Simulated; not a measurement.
# Se2Lu2F2, a composed functional: a self-consistent calculation at fixed positions

Program: an electronic-structure code (development build), plane waves with its own PAW datasets. The cell is a known structure type with other elements put in, then strained and with its atoms displaced. It was generated, and needn't be a real material.

## Input

Lengths are in Å, energies in eV and positions fractional. Keys for the starting density, mixing and convergence are left out.

```yaml
crystal:
  lattice:
    - [4.154684, 0.01661, 0.007248]
    - [-2.062957, 3.561995, -0.028513]
    - [-2.057577, 1.122433, 8.693274]
  atoms:
    - { symbol: Se, position: [0.387293, 0.601466, 0.17051] }
    - { symbol: Se, position: [0.602642, 0.401911, 0.820791] }
    - { symbol: Lu, position: [0.506414, 0.50262, 0.497564] }
    - { symbol: F, position: [0.16843, 0.829455, 0.503601] }
    - { symbol: F, position: [0.838517, 0.175596, 0.499884] }
    - { symbol: Lu, position: [0.996098, 0.997976, 0.002121] }
kpoints:
  mp_grid: { grid: [5, 5, 2], shift: [0.5, 0.0, 0.0] }
magnetization:
  spin_polarized: false
scf:
  occupations: { method: fermi_dirac }
  lower_state_search: "off"
hamiltonian:
  pseudopotentials: { kind: paw }
  xc: { exchange: slater, correlation: none }
basis:
  ecutwfc: 420
```

## Result

- Free energy: -40750.7711 eV per cell, -6791.7952 eV per atom (its zero depends on the PAW datasets)
- Energy extrapolated to zero smearing: -40750.7711 eV per cell
- Valence electrons: 96
- k-points at the start of the run: 26
- Spin: not polarised

Electrons near each atom are the smooth valence density's integral over a sphere (radii in Å: Se 1.40, Lu 1.40, F 0.96). The spheres may overlap, only waves up to 11 Å⁻¹ are summed, and the values aren't ionic charges.

| Atom | Electrons |
|---|---|
| Se 1 | 15.11 |
| Se 2 | 15.08 |
| Lu 3 | 22.68 |
| F 4 | 6.66 |
| F 5 | 6.66 |
| Lu 6 | 22.80 |

Long-wave Fourier components of the smooth valence density, as its integral over the cell times exp(-iG·r), in electrons:

| h k l | d, Å | Re | Im |
|---|---|---|---|
| 0 0 1 | 8.704 | 0.23 | -0.12 |
| 0 0 2 | 4.352 | 37.4 | -1.04 |
| 1 0 0 | 3.568 | -12.8 | 0.48 |
| 0 1 0 | 3.544 | -14.0 | 0.67 |
| 1 -1 -1 | 3.541 | -11.6 | 0.96 |
| 1 0 -1 | 3.477 | 35.6 | -0.24 |
| 1 -1 0 | 3.460 | 36.9 | 0.09 |
| 0 1 1 | 3.432 | 34.8 | 0.18 |
| 0 1 -1 | 3.151 | 10.0 | 0.68 |
| 1 0 1 | 3.150 | 9.09 | -1.26 |
| 1 -1 -2 | 3.125 | 8.40 | -0.11 |
| 1 0 -2 | 2.971 | 26.7 | 1.60 |
| 1 -1 1 | 2.966 | 27.0 | 1.49 |
| 0 1 2 | 2.928 | 25.6 | 0.22 |

This state isn't known to be the ground state.
